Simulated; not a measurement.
# Pt4Tl8, a composed functional: a self-consistent calculation at fixed positions

Program: an electronic-structure code (development build), plane waves with its own PAW datasets. The cell is a known structure type with other elements put in, at an estimated volume. It was generated, and needn't be a real material.

## Input

Lengths are in Å, energies in eV and positions fractional. Keys for the starting density, mixing and convergence are left out.

```yaml
crystal:
  lattice:
    - [6.580422, 0.0, 0.0]
    - [0.0, 6.580422, 0.0]
    - [0.0, 0.0, 6.580422]
  atoms:
    - { symbol: Pt, position: [0.0, 0.0, 0.0] }
    - { symbol: Pt, position: [0.5, 0.0, 0.5] }
    - { symbol: Pt, position: [0.5, 0.5, 0.0] }
    - { symbol: Pt, position: [0.0, 0.5, 0.5] }
    - { symbol: Tl, position: [0.38, 0.38, 0.38] }
    - { symbol: Tl, position: [0.12, 0.62, 0.88] }
    - { symbol: Tl, position: [0.88, 0.12, 0.62] }
    - { symbol: Tl, position: [0.62, 0.88, 0.12] }
    - { symbol: Tl, position: [0.62, 0.62, 0.62] }
    - { symbol: Tl, position: [0.88, 0.38, 0.12] }
    - { symbol: Tl, position: [0.12, 0.88, 0.38] }
    - { symbol: Tl, position: [0.38, 0.12, 0.88] }
kpoints:
  mp_grid: { grid: [3, 3, 3], shift: [0.0, 0.0, 0.0] }
magnetization:
  spin_polarized: false
scf:
  occupations: { method: fermi_dirac }
  lower_state_search: "off"
hamiltonian:
  pseudopotentials: { kind: paw }
  xc: { exchange: { pbe: 0.25, rpbe: 0.75 }, correlation: vwn5 }
basis:
  ecutwfc: 420
```

## Result

- Free energy: -142917.3222 eV per cell, -11909.7768 eV per atom (its zero depends on the PAW datasets)
- Energy extrapolated to zero smearing: -142917.2467 eV per cell
- Valence electrons: 176
- k-points at the start of the run: 4
- Spin: not polarised

Electrons near each atom are the smooth valence density's integral over a sphere (radii in Å: Pt 1.40, Tl 1.40). The spheres may overlap, only waves up to 11 Å⁻¹ are summed, and the values aren't ionic charges.

| Atom | Electrons |
|---|---|
| Pt 1 | 17.12 |
| Pt 2 | 17.12 |
| Pt 3 | 17.12 |
| Pt 4 | 17.12 |
| Tl 5 | 11.45 |
| Tl 6 | 11.45 |
| Tl 7 | 11.45 |
| Tl 8 | 11.45 |
| Tl 9 | 11.45 |
| Tl 10 | 11.45 |
| Tl 11 | 11.45 |
| Tl 12 | 11.45 |

Long-wave Fourier components of the smooth valence density, as its integral over the cell times exp(-iG·r), in electrons:

| h k l | d, Å | Re | Im |
|---|---|---|---|
| 1 1 1 | 3.799 | 26.0 | 0.00 |
| 1 1 -1 | 3.799 | 26.0 | 0.00 |
| 1 -1 1 | 3.799 | 26.0 | 0.00 |
| 1 -1 -1 | 3.799 | 26.0 | 0.00 |
| 0 0 2 | 3.290 | 51.3 | 0.00 |
| 0 2 0 | 3.290 | 51.3 | 0.00 |
| 2 0 0 | 3.290 | 51.3 | 0.00 |
| 0 2 1 | 2.943 | 37.0 | 0.00 |
| 0 2 -1 | 2.943 | -37.0 | 0.00 |
| 1 0 2 | 2.943 | 37.0 | 0.00 |
| 1 0 -2 | 2.943 | -37.0 | 0.00 |
| 2 1 0 | 2.943 | 37.0 | 0.00 |
| 2 -1 0 | 2.943 | -37.0 | 0.00 |
| 1 1 2 | 2.686 | -24.3 | 0.00 |

This state isn't known to be the ground state.
